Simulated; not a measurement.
# Ba2O6NaOs, PBE with spin-orbit coupling: a self-consistent calculation at fixed positions

Program: an electronic-structure code (development build), plane waves with its own PAW datasets. The cell is strained, with displaced atoms. It was generated, and needn't be a real material.

## Input

Lengths are in Å, energies in eV and positions fractional. Keys for the starting density, mixing and convergence are left out.

```yaml
crystal:
  lattice:
    - [0.007105, 4.005183, 4.133599]
    - [4.155481, 0.086889, 4.053815]
    - [4.25319, 4.023108, -0.010819]
  atoms:
    - { symbol: Ba, position: [0.256315, 0.258018, 0.238268] }
    - { symbol: Ba, position: [0.752362, 0.757443, 0.739968] }
    - { symbol: O, position: [0.777633, 0.217244, 0.22842] }
    - { symbol: O, position: [0.225277, 0.772643, 0.227585] }
    - { symbol: O, position: [0.227737, 0.781106, 0.772497] }
    - { symbol: O, position: [0.795983, 0.224309, 0.751276] }
    - { symbol: O, position: [0.232972, 0.228249, 0.766876] }
    - { symbol: O, position: [0.768286, 0.769085, 0.226031] }
    - { symbol: Na, position: [0.506102, 0.503489, 0.491164] }
    - { symbol: Os, position: [0.9998, 0.986364, 0.004607] }
kpoints:
  mp_grid: { grid: [4, 4, 4], shift: [0.5, 0.5, 0.5] }
magnetization:
  noncollinear: true
  spin_orbit: true
scf:
  occupations: { method: fermi_dirac }
hamiltonian:
  pseudopotentials: { kind: paw_fr }
  xc: pbe
basis:
  ecutwfc: 420
```

## Result

- Free energy: -28218.2267 eV per cell, -2821.8227 eV per atom (its zero depends on the PAW datasets)
- Energy extrapolated to zero smearing: -28218.1520 eV per cell
- Valence electrons: 81
- k-points at the start of the run: 32
- Spin: spinor wavefunctions, with every site's spin moment under 0.01 μB

Electrons near each atom are the smooth valence density's integral over a sphere (radii in Å: Ba 1.40, O 0.95, Na 1.40, Os 1.40). The spheres may overlap, only waves up to 11 Å⁻¹ are summed, and the values aren't ionic charges.

| Atom | Electrons |
|---|---|
| Ba 1 | 7.38 |
| Ba 2 | 7.38 |
| O 3 | 5.71 |
| O 4 | 5.79 |
| O 5 | 5.75 |
| O 6 | 5.76 |
| O 7 | 5.69 |
| O 8 | 5.75 |
| Na 9 | 8.76 |
| Os 10 | 16.58 |

Long-wave Fourier components of the smooth valence density, as the integral over the cell of the density times exp(-iG·r), in electrons:

| h k l | d, Å | Re | Im |
|---|---|---|---|
| 0 0 1 | 4.765 | 8.14 | -0.65 |
| 1 1 1 | 4.753 | 9.19 | 0.70 |
| 1 0 0 | 4.739 | 9.48 | 0.11 |
| 0 1 0 | 4.618 | 9.32 | 1.13 |
| 0 1 1 | 4.199 | 18.9 | 1.78 |
| 1 1 0 | 4.098 | 18.5 | 0.58 |
| 1 0 1 | 3.969 | 18.9 | -0.62 |
| 1 0 -1 | 2.966 | 13.4 | -1.84 |
| 1 1 2 | 2.923 | 13.5 | 0.91 |
| 1 2 1 | 2.901 | 13.4 | 0.62 |
| 2 1 1 | 2.876 | 13.3 | 0.00 |
| 1 -1 0 | 2.848 | 13.5 | 0.02 |
| 0 1 -1 | 2.826 | 12.6 | 0.40 |
| 0 1 2 | 2.543 | -1.60 | -0.29 |

This state isn't known to be the ground state.
